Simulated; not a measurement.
# Ti2Cs4Cl12Br, r2SCAN: a self-consistent calculation at fixed positions

Program: an electronic-structure code (development build), plane waves with its own PAW datasets. The cell is a crystal's, with a point defect. It was generated, and needn't be a real material.

## Input

Lengths are in Å, energies in eV and positions fractional. Keys for the starting density, mixing and convergence are left out.

```yaml
crystal:
  lattice:
    - [-5.196266, 10.388918, 5.181937]
    - [5.198071, -0.014378, 5.212498]
    - [5.188472, 5.192952, -0.004779]
  atoms:
    - { symbol: Ti, position: [0.001224, 0.002437, 7.1e-05], spin: 1.0 }
    - { symbol: Ti, position: [0.502644, 0.510753, 0.995992], spin: 1.0 }
    - { symbol: Cs, position: [0.124005, 0.371, 0.24711] }
    - { symbol: Cs, position: [0.625217, 0.869596, 0.247251] }
    - { symbol: Cs, position: [0.373077, 0.126614, 0.751623] }
    - { symbol: Cs, position: [0.876062, 0.623745, 0.745083] }
    - { symbol: Cl, position: [0.385104, 0.613809, 0.22611] }
    - { symbol: Cl, position: [0.88348, 0.116213, 0.222826] }
    - { symbol: Cl, position: [0.118017, 0.882385, 0.228972] }
    - { symbol: Cl, position: [0.61276, 0.375668, 0.232966] }
    - { symbol: Cl, position: [0.114378, 0.888917, 0.772541] }
    - { symbol: Cl, position: [0.614142, 0.384885, 0.772829] }
    - { symbol: Cl, position: [0.383049, 0.603136, 0.779065] }
    - { symbol: Cl, position: [0.884476, 0.112055, 0.770113] }
    - { symbol: Cl, position: [0.114099, 0.338427, 0.7734] }
    - { symbol: Cl, position: [0.614663, 0.84687, 0.763359] }
    - { symbol: Cl, position: [0.389184, 0.167122, 0.221301] }
    - { symbol: Cl, position: [0.886766, 0.656899, 0.224054] }
    - { symbol: Br, position: [0.759319, 0.272769, 0.432677] }
kpoints:
  mp_grid: { grid: [2, 3, 3], shift: [0.5, 0.0, 0.0] }
magnetization:
  spin_polarized: true
scf:
  occupations: { method: fermi_dirac }
hamiltonian:
  pseudopotentials: { kind: paw }
  xc: r2scan
basis:
  ecutwfc: 500
```

## Result

- Free energy: -43583.1188 eV per cell, -2293.8484 eV per atom (its zero depends on the PAW datasets)
- Energy extrapolated to zero smearing: -43583.0685 eV per cell
- Valence electrons: 151
- k-points at the start of the run: 9
- Spin: collinear
- Total spin moment of the cell: about 1.0 μB

Electrons near each atom are the smooth valence density's integral over a sphere (radii in Å: Ti 1.40, Cs 1.40, Cl 1.28, Br 1.40). The spheres may overlap, only waves up to 11 Å⁻¹ are summed, and the values aren't ionic charges. The spin moments are the program's own, from other spheres that don't overlap.

| Atom | Electrons | Spin moment, μB |
|---|---|---|
| Ti 1 | 10.92 | 0.02 |
| Ti 2 | 10.95 | 0.02 |
| Cs 3 | 6.68 | 0.00 |
| Cs 4 | 6.68 | 0.00 |
| Cs 5 | 6.68 | 0.00 |
| Cs 6 | 6.68 | 0.00 |
| Cl 7 | 6.24 | 0.00 |
| Cl 8 | 6.27 | 0.08 |
| Cl 9 | 6.23 | 0.00 |
| Cl 10 | 6.26 | 0.07 |
| Cl 11 | 6.24 | 0.01 |
| Cl 12 | 6.24 | 0.02 |
| Cl 13 | 6.24 | 0.01 |
| Cl 14 | 6.23 | 0.02 |
| Cl 15 | 6.25 | 0.00 |
| Cl 16 | 6.25 | 0.00 |
| Cl 17 | 6.24 | 0.00 |
| Cl 18 | 6.26 | 0.02 |
| Br 19 | 6.01 | 0.47 |

Long-wave Fourier components of the smooth valence density, as its integral over the cell times exp(-iG·r), in electrons:

| h k l | d, Å | Re | Im |
|---|---|---|---|
| 1 0 0 | 11.990 | 0.32 | 6.51 |
| 0 1 0 | 6.288 | -0.95 | -6.12 |
| 1 0 1 | 6.271 | 1.97 | -5.87 |
| 0 1 1 | 6.263 | -1.34 | 5.61 |
| 1 -1 0 | 6.019 | 24.5 | -0.01 |
| 0 0 1 | 6.004 | 25.5 | -1.91 |
| 1 1 1 | 5.996 | 24.5 | -1.80 |
| 2 0 0 | 5.995 | 23.9 | 0.18 |
| 1 1 0 | 5.207 | 23.9 | -1.00 |
| 2 0 1 | 5.197 | 23.6 | 1.83 |
| 1 -1 -1 | 5.193 | 23.8 | -1.77 |
| 2 -1 0 | 4.776 | -0.48 | -5.93 |
| 1 0 -1 | 4.769 | -2.28 | -4.96 |
| 2 1 1 | 4.765 | 0.34 | -4.21 |

This state isn't known to be the ground state.
